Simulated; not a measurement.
# H2Se, a composed functional: a self-consistent calculation at fixed positions

Program: an electronic-structure code (development build), plane waves with its own PAW datasets. The cell is a known structure type with other elements put in, at an estimated volume, with no exact symmetry. It was generated, and needn't be a real material.

## Input

Lengths are in Å, energies in eV and positions fractional. Keys for the starting density, mixing and convergence are left out.

```yaml
crystal:
  lattice:
    - [0.02622944, 2.84094409, 2.86466496]
    - [2.91594476, -0.07040146, 2.96129687]
    - [3.00552945, 3.02715968, -0.15998514]
  atoms:
    - { symbol: H, position: [0.146433, 0.330674, 0.271158] }
    - { symbol: H, position: [0.671531, 0.700554, 0.776918] }
    - { symbol: Se, position: [0.941246, 0.072895, 0.964207] }
kpoints:
  mp_grid: { grid: [5, 5, 5], shift: [0.5, 0.5, 0.0] }
magnetization:
  spin_polarized: false
scf:
  occupations: { method: fermi_dirac, width: 0.0386 }
  lower_state_search: "off"
hamiltonian:
  pseudopotentials: { kind: paw }
  xc:
    exchange: { pbe: { weight: 1.0, kappa: 1.188, mu: 0.1643 } }
    correlation: pbe
basis:
  ecutwfc: 420
```

## Result

- Free energy: -5470.3100 eV per cell, -1823.4367 eV per atom (its zero depends on the PAW datasets)
- Energy extrapolated to zero smearing: -5470.3080 eV per cell
- Valence electrons: 18
- k-points at the start of the run: 63
- Spin: not polarised

Electrons near each atom are the smooth valence density's integral over a sphere (radii in Å: H 0.66, Se 1.40). The spheres may overlap, only waves up to 11 Å⁻¹ are summed, and the values aren't ionic charges.

| Atom | Electrons |
|---|---|
| H 1 | 0.40 |
| H 2 | 0.42 |
| Se 3 | 14.54 |

Long-wave Fourier components of the smooth valence density, as the integral over the cell of the density times exp(-iG·r), in electrons:

| h k l | d, Å | Re | Im |
|---|---|---|---|
| 0 0 1 | 3.595 | 11.7 | 2.68 |
| 0 1 0 | 3.454 | 10.0 | -5.17 |
| 1 1 1 | 3.349 | 11.7 | 1.66 |
| 1 0 0 | 3.308 | 10.7 | 4.17 |
| 1 1 0 | 2.984 | 9.78 | -1.50 |
| 1 0 1 | 2.959 | 7.84 | 5.57 |
| 0 1 1 | 2.946 | 9.38 | -2.24 |
| 0 1 -1 | 2.197 | 7.24 | -5.25 |
| 1 1 2 | 2.128 | 8.32 | 3.02 |
| 1 0 -1 | 2.116 | 8.58 | 1.65 |
| 1 2 1 | 2.077 | 8.09 | -2.38 |
| 1 -1 0 | 2.049 | 5.83 | 6.15 |
| 2 1 1 | 2.017 | 7.18 | 4.27 |
| 1 1 -1 | 1.857 | 6.69 | -2.32 |

This state isn't known to be the ground state.
